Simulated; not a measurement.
# K2F6YRb, PBE: a self-consistent calculation at fixed positions

Program: an electronic-structure code (development build), plane waves with its own PAW datasets. The cell is a known structure type with other elements put in, at an estimated volume. It was generated, and needn't be a real material.

## Input

Lengths are in Å, energies in eV and positions fractional. Keys for the starting density, mixing and convergence are left out.

```yaml
crystal:
  lattice:
    - [0.0, 4.789238, 4.789238]
    - [4.789238, 0.0, 4.789238]
    - [4.789238, 4.789238, 0.0]
  atoms:
    - { symbol: K, position: [0.25, 0.25, 0.25] }
    - { symbol: K, position: [0.75, 0.75, 0.75] }
    - { symbol: F, position: [0.78, 0.22, 0.22] }
    - { symbol: F, position: [0.22, 0.78, 0.22] }
    - { symbol: F, position: [0.22, 0.78, 0.78] }
    - { symbol: F, position: [0.78, 0.22, 0.78] }
    - { symbol: F, position: [0.22, 0.22, 0.78] }
    - { symbol: F, position: [0.78, 0.78, 0.22] }
    - { symbol: "Y", position: [0.0, 0.0, 0.0] }
    - { symbol: Rb, position: [0.5, 0.5, 0.5] }
kpoints:
  mp_grid: { grid: [3, 3, 3], shift: [0.0, 0.0, 0.0] }
magnetization:
  spin_polarized: false
scf:
  occupations: { method: fermi_dirac, width: 0.0904 }
  lower_state_search: "off"
hamiltonian:
  pseudopotentials: { kind: paw }
  xc: pbe
basis:
  ecutwfc: 420
```

## Result

- Free energy: -15057.2595 eV per cell, -1505.7259 eV per atom (its zero depends on the PAW datasets)
- Energy extrapolated to zero smearing: -15057.2595 eV per cell
- Valence electrons: 80
- k-points at the start of the run: 4
- Spin: not polarised

Electrons near each atom are the smooth valence density's integral over a sphere (radii in Å: K 1.40, F 0.96, Y 1.40, Rb 1.40). The spheres may overlap, only waves up to 11 Å⁻¹ are summed, and the values aren't ionic charges.

| Atom | Electrons |
|---|---|
| K 1 | 7.75 |
| K 2 | 7.75 |
| F 3 | 6.72 |
| F 4 | 6.72 |
| F 5 | 6.72 |
| F 6 | 6.72 |
| F 7 | 6.72 |
| F 8 | 6.72 |
| Y 9 | 9.37 |
| Rb 10 | 7.51 |

Long-wave Fourier components of the smooth valence density, as its integral over the cell times exp(-iG·r), in electrons:

| h k l | d, Å | Re | Im |
|---|---|---|---|
| 0 0 1 | 5.530 | 8.93 | 0.00 |
| 0 1 0 | 5.530 | 8.93 | 0.00 |
| 1 0 0 | 5.530 | 8.93 | 0.00 |
| 1 1 1 | 5.530 | 8.93 | 0.00 |
| 0 1 1 | 4.789 | 14.6 | 0.00 |
| 1 0 1 | 4.789 | 14.6 | 0.00 |
| 1 1 0 | 4.789 | 14.6 | 0.00 |
| 0 1 -1 | 3.386 | 11.8 | 0.00 |
| 1 0 -1 | 3.386 | 11.8 | 0.00 |
| 1 1 2 | 3.386 | 11.8 | 0.00 |
| 1 -1 0 | 3.386 | 11.8 | 0.00 |
| 1 2 1 | 3.386 | 11.8 | 0.00 |
| 2 1 1 | 3.386 | 11.8 | 0.00 |
| 0 1 2 | 2.888 | -0.67 | 0.00 |

This state isn't known to be the ground state.
